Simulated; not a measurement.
# Os4Se8, r2SCAN: a self-consistent calculation at fixed positions

Program: an electronic-structure code (development build), plane waves with its own PAW datasets. The cell matches entry 5910034 of the Crystallography Open Database, at 0.963 times its volume per atom.

## Input

Lengths are in Å, energies in eV and positions fractional. Keys for the starting density, mixing and convergence are left out.

```yaml
crystal:
  lattice:
    - [5.8567764, 0.0, 0.0]
    - [0.0, 5.8567764, 0.0]
    - [0.0, 0.0, 5.8567764]
  atoms:
    - { symbol: Os, position: [0.0, 0.0, 0.0] }
    - { symbol: Os, position: [0.5, 0.0, 0.5] }
    - { symbol: Os, position: [0.5, 0.5, 0.0] }
    - { symbol: Os, position: [0.0, 0.5, 0.5] }
    - { symbol: Se, position: [0.384, 0.384, 0.384] }
    - { symbol: Se, position: [0.116, 0.616, 0.884] }
    - { symbol: Se, position: [0.884, 0.116, 0.616] }
    - { symbol: Se, position: [0.616, 0.884, 0.116] }
    - { symbol: Se, position: [0.616, 0.616, 0.616] }
    - { symbol: Se, position: [0.884, 0.384, 0.116] }
    - { symbol: Se, position: [0.116, 0.884, 0.384] }
    - { symbol: Se, position: [0.384, 0.116, 0.884] }
kpoints:
  mp_grid: { grid: [3, 3, 3], shift: [0.0, 0.0, 0.0] }
magnetization:
  spin_polarized: false
scf:
  occupations: { method: gaussian, width: 0.0383 }
  lower_state_search: "off"
hamiltonian:
  pseudopotentials: { kind: paw }
  xc: r2scan
basis:
  ecutwfc: 500
```

## Result

- Free energy: -89418.1219 eV per cell, -7451.5102 eV per atom (its zero depends on the PAW datasets)
- Energy extrapolated to zero smearing: -89418.1219 eV per cell
- Valence electrons: 192
- k-points at the start of the run: 4
- Spin: not polarised

Electrons near each atom are the smooth valence density's integral over a sphere (radii in Å: Os 1.40, Se 1.40). The spheres may overlap, only waves up to 11 Å⁻¹ are summed, and the values aren't ionic charges.

| Atom | Electrons |
|---|---|
| Os 1 | 15.23 |
| Os 2 | 15.23 |
| Os 3 | 15.23 |
| Os 4 | 15.23 |
| Se 5 | 15.47 |
| Se 6 | 15.47 |
| Se 7 | 15.47 |
| Se 8 | 15.47 |
| Se 9 | 15.47 |
| Se 10 | 15.47 |
| Se 11 | 15.47 |
| Se 12 | 15.47 |

Long-wave Fourier components of the smooth valence density, as the integral over the cell of the density times exp(-iG·r), in electrons:

| h k l | d, Å | Re | Im |
|---|---|---|---|
| 1 1 1 | 3.381 | 2.37 | 0.00 |
| 1 1 -1 | 3.381 | 2.37 | 0.00 |
| 1 -1 1 | 3.381 | 2.37 | 0.00 |
| 1 -1 -1 | 3.381 | 2.37 | 0.00 |
| 0 0 2 | 2.928 | 45.4 | 0.00 |
| 0 2 0 | 2.928 | 45.4 | 0.00 |
| 2 0 0 | 2.928 | 45.4 | 0.00 |
| 0 2 1 | 2.619 | 52.1 | 0.00 |
| 0 2 -1 | 2.619 | -52.1 | 0.00 |
| 1 0 2 | 2.619 | 52.1 | 0.00 |
| 1 0 -2 | 2.619 | -52.1 | 0.00 |
| 2 1 0 | 2.619 | 52.1 | 0.00 |
| 2 -1 0 | 2.619 | -52.1 | 0.00 |
| 1 1 2 | 2.391 | -36.3 | 0.00 |

This state isn't known to be the ground state.
